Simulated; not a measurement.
# Mo3Li, r2SCAN: a self-consistent calculation at fixed positions

Program: an electronic-structure code (development build), plane waves with its own PAW datasets. The cell is a known structure type with other elements put in, at an estimated volume. It was generated, and needn't be a real material.

## Input

Lengths are in Å, energies in eV and positions fractional. Keys for the starting density, mixing and convergence are left out.

```yaml
crystal:
  lattice:
    - [4.06117118, 0.0, 0.0]
    - [0.0, 4.06117118, 0.0]
    - [0.0, 0.0, 4.06117118]
  atoms:
    - { symbol: Mo, position: [0.0, 0.5, 0.5] }
    - { symbol: Mo, position: [0.5, 0.0, 0.5] }
    - { symbol: Mo, position: [0.5, 0.5, 0.0] }
    - { symbol: Li, position: [0.0, 0.0, 0.0] }
kpoints:
  mp_grid: { grid: [5, 5, 5], shift: [0.0, 0.0, 0.0] }
magnetization:
  spin_polarized: false
scf:
  occupations: { method: tetrahedron }
  lower_state_search: "off"
hamiltonian:
  pseudopotentials: { kind: paw }
  xc: r2scan
basis:
  ecutwfc: 500
```

## Result

- Free energy: -15105.4831 eV per cell, -3776.3708 eV per atom (its zero depends on the PAW datasets)
- Valence electrons: 45
- k-points at the start of the run: 10
- Spin: not polarised

Electrons near each atom are the smooth valence density's integral over a sphere (radii in Å: Mo 1.40, Li 1.40). The spheres may overlap, only waves up to 11 Å⁻¹ are summed, and the values aren't ionic charges.

| Atom | Electrons |
|---|---|
| Mo 1 | 12.51 |
| Mo 2 | 12.51 |
| Mo 3 | 12.51 |
| Li 4 | 3.18 |

Long-wave Fourier components of the smooth valence density, as its integral over the cell times exp(-iG·r), in electrons:

| h k l | d, Å | Re | Im |
|---|---|---|---|
| 0 0 1 | 4.061 | -7.61 | 0.00 |
| 0 1 0 | 4.061 | -7.61 | 0.00 |
| 1 0 0 | 4.061 | -7.61 | 0.00 |
| 0 1 1 | 2.872 | -5.41 | 0.00 |
| 0 1 -1 | 2.872 | -5.41 | 0.00 |
| 1 0 1 | 2.872 | -5.41 | 0.00 |
| 1 0 -1 | 2.872 | -5.41 | 0.00 |
| 1 1 0 | 2.872 | -5.41 | 0.00 |
| 1 -1 0 | 2.872 | -5.41 | 0.00 |
| 1 1 1 | 2.345 | 18.4 | 0.00 |
| 1 1 -1 | 2.345 | 18.4 | 0.00 |
| 1 -1 1 | 2.345 | 18.4 | 0.00 |
| 1 -1 -1 | 2.345 | 18.4 | 0.00 |
| 0 0 2 | 2.031 | 14.8 | 0.00 |

This state isn't known to be the ground state.
